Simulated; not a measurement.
# W4Te8, a composed functional: a self-consistent calculation at fixed positions

Program: an electronic-structure code (development build), plane waves with its own PAW datasets. The cell is strained, with displaced atoms. It was generated, and needn't be a real material.

## Input

Lengths are in Å, energies in eV and positions fractional. Keys for the starting density, mixing and convergence are left out.

```yaml
crystal:
  lattice:
    - [6.421318, -0.008243, -0.011654]
    - [-0.004587, 3.565248, -0.00803]
    - [-0.026102, -0.032318, 14.382764]
  atoms:
    - { symbol: W, position: [0.539399, 0.064246, 0.978976] }
    - { symbol: W, position: [0.445953, 0.524107, 0.484117] }
    - { symbol: W, position: [0.93844, 0.467215, 0.985575] }
    - { symbol: W, position: [0.092168, 0.04409, 0.477169] }
    - { symbol: Te, position: [0.288941, 0.54768, 0.089515] }
    - { symbol: Te, position: [0.678702, 0.025874, 0.606109] }
    - { symbol: Te, position: [0.364312, 0.949361, 0.338103] }
    - { symbol: Te, position: [0.651419, 0.459943, 0.826752] }
    - { symbol: Te, position: [0.861737, 0.497225, 0.385393] }
    - { symbol: Te, position: [0.144901, 0.0025, 0.905334] }
    - { symbol: Te, position: [0.768548, 0.016729, 0.153084] }
    - { symbol: Te, position: [0.22832, 0.519562, 0.651804] }
kpoints:
  mp_grid: { grid: [3, 5, 2], shift: [0.5, 0.0, 0.0] }
magnetization:
  spin_polarized: false
scf:
  occupations: { method: fermi_dirac }
  lower_state_search: "off"
hamiltonian:
  pseudopotentials: { kind: paw }
  xc: { exchange: slater, correlation: pbe }
basis:
  ecutwfc: 420
```

## Result

- Free energy: -94315.7353 eV per cell, -7859.6446 eV per atom (its zero depends on the PAW datasets)
- Energy extrapolated to zero smearing: -94315.6420 eV per cell
- Valence electrons: 184
- k-points at the start of the run: 16
- Spin: not polarised

Electrons near each atom are the smooth valence density's integral over a sphere (radii in Å: W 1.40, Te 1.40). The spheres may overlap, only waves up to 11 Å⁻¹ are summed, and the values aren't ionic charges.

| Atom | Electrons |
|---|---|
| W 1 | 12.20 |
| W 2 | 12.27 |
| W 3 | 12.48 |
| W 4 | 12.29 |
| Te 5 | 14.10 |
| Te 6 | 13.99 |
| Te 7 | 14.13 |
| Te 8 | 14.01 |
| Te 9 | 14.17 |
| Te 10 | 14.40 |
| Te 11 | 13.92 |
| Te 12 | 13.94 |

Long-wave Fourier components of the smooth valence density, as its integral over the cell times exp(-iG·r), in electrons:

| h k l | d, Å | Re | Im |
|---|---|---|---|
| 0 0 1 | 14.383 | 1.09 | -0.02 |
| 0 0 2 | 7.191 | 40.5 | 9.63 |
| 1 0 0 | 6.421 | -7.34 | -3.51 |
| 1 0 -1 | 5.871 | 4.14 | 8.86 |
| 1 0 1 | 5.856 | 3.58 | 2.88 |
| 1 0 -2 | 4.798 | 5.89 | -16.0 |
| 0 0 3 | 4.794 | 8.32 | -2.21 |
| 1 0 2 | 4.781 | 7.25 | -2.88 |
| 1 0 -3 | 3.848 | 4.36 | -12.6 |
| 1 0 3 | 3.835 | -1.30 | -15.1 |
| 0 0 4 | 3.596 | -30.3 | 7.65 |
| 0 1 0 | 3.565 | -0.64 | -4.36 |
| 0 1 -1 | 3.464 | -4.47 | 5.56 |
| 0 1 1 | 3.457 | 7.88 | -14.4 |

This state isn't known to be the ground state.
